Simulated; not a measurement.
# Ag2CdZn, a composed functional: a self-consistent calculation at fixed positions

Program: an electronic-structure code (development build), plane waves with its own PAW datasets. The cell is a known structure type with other elements put in, then strained and with its atoms displaced. It was generated, and needn't be a real material.

## Input

Lengths are in Å, energies in eV and positions fractional. Keys for the starting density, mixing and convergence are left out.

```yaml
crystal:
  lattice:
    - [0.051472, 3.294565, 3.354564]
    - [3.395654, 0.003508, 3.402528]
    - [3.360391, 3.307265, 0.038771]
  atoms:
    - { symbol: Ag, position: [0.288791, 0.243084, 0.187523] }
    - { symbol: Ag, position: [0.713819, 0.777757, 0.833428] }
    - { symbol: Cd, position: [0.009388, 0.941761, 0.00731] }
    - { symbol: Zn, position: [0.506952, 0.490249, 0.509903] }
kpoints:
  mp_grid: { grid: [5, 5, 5], shift: [0.5, 0.0, 0.0] }
magnetization:
  spin_polarized: false
scf:
  occupations: { method: cold, width: 0.1082 }
  lower_state_search: "off"
hamiltonian:
  pseudopotentials: { kind: paw }
  xc: { exchange: r2scan, correlation: pbesol }
basis:
  ecutwfc: 500
```

## Result

- Free energy: -26831.9329 eV per cell, -6707.9832 eV per atom (its zero depends on the PAW datasets)
- Energy extrapolated to zero smearing: -26831.9326 eV per cell
- Valence electrons: 70
- k-points at the start of the run: 63
- Spin: not polarised

Electrons near each atom are the smooth valence density's integral over a sphere (radii in Å: Ag 1.40, Cd 1.40, Zn 1.40). The spheres may overlap, only waves up to 11 Å⁻¹ are summed, and the values aren't ionic charges.

| Atom | Electrons |
|---|---|
| Ag 1 | 18.14 |
| Ag 2 | 18.21 |
| Cd 3 | 18.85 |
| Zn 4 | 11.15 |

Long-wave Fourier components of the smooth valence density, as its integral over the cell times exp(-iG·r), in electrons:

| h k l | d, Å | Re | Im |
|---|---|---|---|
| 1 1 1 | 3.888 | -4.04 | 5.79 |
| 0 1 0 | 3.882 | 8.20 | 4.76 |
| 0 0 1 | 3.829 | 18.9 | -0.98 |
| 1 0 0 | 3.810 | -0.91 | -0.44 |
| 1 1 0 | 3.358 | -4.27 | 6.54 |
| 0 1 1 | 3.351 | -0.13 | 7.56 |
| 1 0 1 | 3.299 | -3.20 | -0.49 |
| 1 2 1 | 2.404 | 34.8 | 2.89 |
| 1 1 2 | 2.357 | 32.0 | -1.33 |
| 0 1 -1 | 2.357 | 36.4 | 5.33 |
| 2 1 1 | 2.350 | 38.0 | -1.41 |
| 1 -1 0 | 2.345 | 36.2 | -4.20 |
| 1 0 -1 | 2.342 | 33.7 | 0.88 |
| 1 2 0 | 2.037 | 1.24 | 5.36 |

This state isn't known to be the ground state.
